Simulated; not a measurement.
# CoV2O6, PBE: a self-consistent calculation at fixed positions

Program: an electronic-structure code (development build), plane waves with its own PAW datasets. The cell matches entry 2002322 of the Crystallography Open Database, at 1.011 times its volume per atom.

## Input

Lengths are in Å, energies in eV and positions fractional. Keys for the starting density, mixing and convergence are left out.

```yaml
crystal:
  lattice:
    - [0.0, 3.520802, 0.0]
    - [4.64489, -1.760401, 0.0]
    - [2.442702, 0.0, -6.185321]
  atoms:
    - { symbol: Co, position: [0.0, 0.0, 0.0] }
    - { symbol: V, position: [0.8148, 0.6126, 0.6554] }
    - { symbol: V, position: [0.2022, 0.3874, 0.3446] }
    - { symbol: O, position: [0.673, 0.308, 0.89] }
    - { symbol: O, position: [0.365, 0.692, 0.11] }
    - { symbol: O, position: [0.978, 0.93, 0.723] }
    - { symbol: O, position: [0.048, 0.07, 0.277] }
    - { symbol: O, position: [0.708, 0.384, 0.436] }
    - { symbol: O, position: [0.324, 0.616, 0.564] }
kpoints:
  mp_grid: { grid: [6, 4, 3], shift: [0.5, 0.5, 0.0] }
magnetization:
  spin_polarized: false
scf:
  occupations: { method: fermi_dirac }
  lower_state_search: "off"
hamiltonian:
  pseudopotentials: { kind: paw }
  xc: pbe
basis:
  ecutwfc: 420
```

## Result

- Free energy: -14357.4982 eV per cell, -1595.2776 eV per atom (its zero depends on the PAW datasets)
- Energy extrapolated to zero smearing: -14357.4020 eV per cell
- Valence electrons: 79
- k-points at the start of the run: 36
- Spin: not polarised

Electrons near each atom are the smooth valence density's integral over a sphere (radii in Å: Co 1.39, V 1.40, O 0.95). The spheres may overlap, only waves up to 11 Å⁻¹ are summed, and the values aren't ionic charges.

| Atom | Electrons |
|---|---|
| Co 1 | 16.41 |
| V 2 | 14.30 |
| V 3 | 14.30 |
| O 4 | 5.67 |
| O 5 | 5.67 |
| O 6 | 5.69 |
| O 7 | 5.69 |
| O 8 | 5.77 |
| O 9 | 5.77 |

Long-wave Fourier components of the smooth valence density, as its integral over the cell times exp(-iG·r), in electrons:

| h k l | d, Å | Re | Im |
|---|---|---|---|
| 0 0 1 | 6.185 | -0.73 | 0.00 |
| 0 1 1 | 4.376 | 13.9 | 0.00 |
| 0 1 0 | 4.320 | -2.94 | 0.00 |
| 1 0 0 | 3.260 | 19.3 | -0.08 |
| 1 -1 0 | 3.260 | 19.3 | -0.08 |
| 0 1 2 | 3.114 | 28.4 | 0.00 |
| 0 0 2 | 3.093 | 5.76 | 0.00 |
| 1 0 1 | 3.065 | -9.17 | 1.54 |
| 1 -1 -1 | 3.065 | -9.17 | 1.54 |
| 0 1 -1 | 3.054 | 31.6 | 0.00 |
| 1 0 -1 | 2.732 | 21.7 | -0.58 |
| 1 -1 1 | 2.732 | 21.7 | -0.58 |
| 1 0 2 | 2.417 | 1.19 | 1.52 |
| 1 -1 -2 | 2.417 | 1.19 | 1.52 |

This state isn't known to be the ground state.
